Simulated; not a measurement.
# V4O6, r2SCAN0: a self-consistent calculation at fixed positions

Program: an electronic-structure code (development build), plane waves with its own PAW datasets. The cell is strained, with displaced atoms. It was generated, and needn't be a real material.

## Input

Lengths are in Å, energies in eV and positions fractional. Keys for the starting density, mixing and convergence are left out.

```yaml
crystal:
  lattice:
    - [5.35389367, -0.01186109, 0.08021883]
    - [3.150959, 4.36309953, -0.04184412]
    - [3.21710295, 1.5323369, 4.16055199]
  atoms:
    - { symbol: V, position: [0.1187935, 0.08798087, 0.09076633] }
    - { symbol: V, position: [0.40380858, 0.3887935, 0.40110347] }
    - { symbol: V, position: [0.88786612, 0.91043106, 0.91950177] }
    - { symbol: V, position: [0.60486947, 0.60026303, 0.58094896] }
    - { symbol: O, position: [0.70791286, 0.81287259, 0.23148407] }
    - { symbol: O, position: [0.25025406, 0.70862513, 0.80518261] }
    - { symbol: O, position: [0.80739155, 0.25466854, 0.70868631] }
    - { symbol: O, position: [0.27753096, 0.23220527, 0.72620389] }
    - { symbol: O, position: [0.7442773, 0.30486937, 0.20382055] }
    - { symbol: O, position: [0.21041273, 0.75251331, 0.28319292] }
kpoints:
  mp_grid: { grid: [3, 3, 3], shift: [0, 0, 0] }
magnetization:
  spin_polarized: false
scf:
  occupations: { method: gaussian, width: 0.0439 }
hamiltonian:
  pseudopotentials: { kind: paw }
  xc: r2scan0
basis:
  ecutwfc: 500
```

## Result

The hybrid ran on the mesh above. Its free energy and density were then corrected to a 5×5×4 mesh, by adding the change that an r2SCAN run showed between the two meshes.

- Free energy: -15038.4058 eV per cell, -1503.8406 eV per atom (its zero depends on the PAW datasets)
- Valence electrons: 88
- k-points at the start of the run: 14
- Spin: not polarised

Electrons near each atom are the smooth valence density's integral over a sphere (radii in Å: V 1.40, O 0.95). The spheres may overlap, only waves up to 11 Å⁻¹ are summed, and the values aren't ionic charges.

| Atom | Electrons |
|---|---|
| V 1 | 17.30 |
| V 2 | 18.51 |
| V 3 | 18.56 |
| V 4 | 17.35 |
| O 5 | 7.03 |
| O 6 | 6.57 |
| O 7 | 6.55 |
| O 8 | 6.82 |
| O 9 | 6.70 |
| O 10 | 6.59 |

Long-wave Fourier components of the smooth valence density, as the integral over the cell of the density times exp(-iG·r), in electrons:

| h k l | d, Å | Re | Im |
|---|---|---|---|
| 1 1 1 | 4.589 | 2.51 | 0.57 |
| 0 0 1 | 4.142 | 1.00 | -1.62 |
| 0 1 0 | 4.124 | 0.67 | -0.70 |
| 1 0 0 | 3.984 | -0.52 | -0.16 |
| 1 0 1 | 3.708 | 21.9 | 1.84 |
| 1 1 0 | 3.614 | 19.7 | -0.06 |
| 0 1 1 | 3.574 | 24.2 | 0.99 |
| 1 1 2 | 2.722 | -30.4 | 1.83 |
| 1 2 1 | 2.674 | -31.0 | 0.27 |
| 2 1 1 | 2.647 | -32.0 | 0.31 |
| 0 1 -1 | 2.533 | 20.8 | 2.67 |
| 1 -1 0 | 2.447 | 20.7 | -0.14 |
| 1 0 -1 | 2.427 | 20.0 | -1.19 |
| 2 1 2 | 2.346 | 0.54 | 2.31 |

This state isn't known to be the ground state.
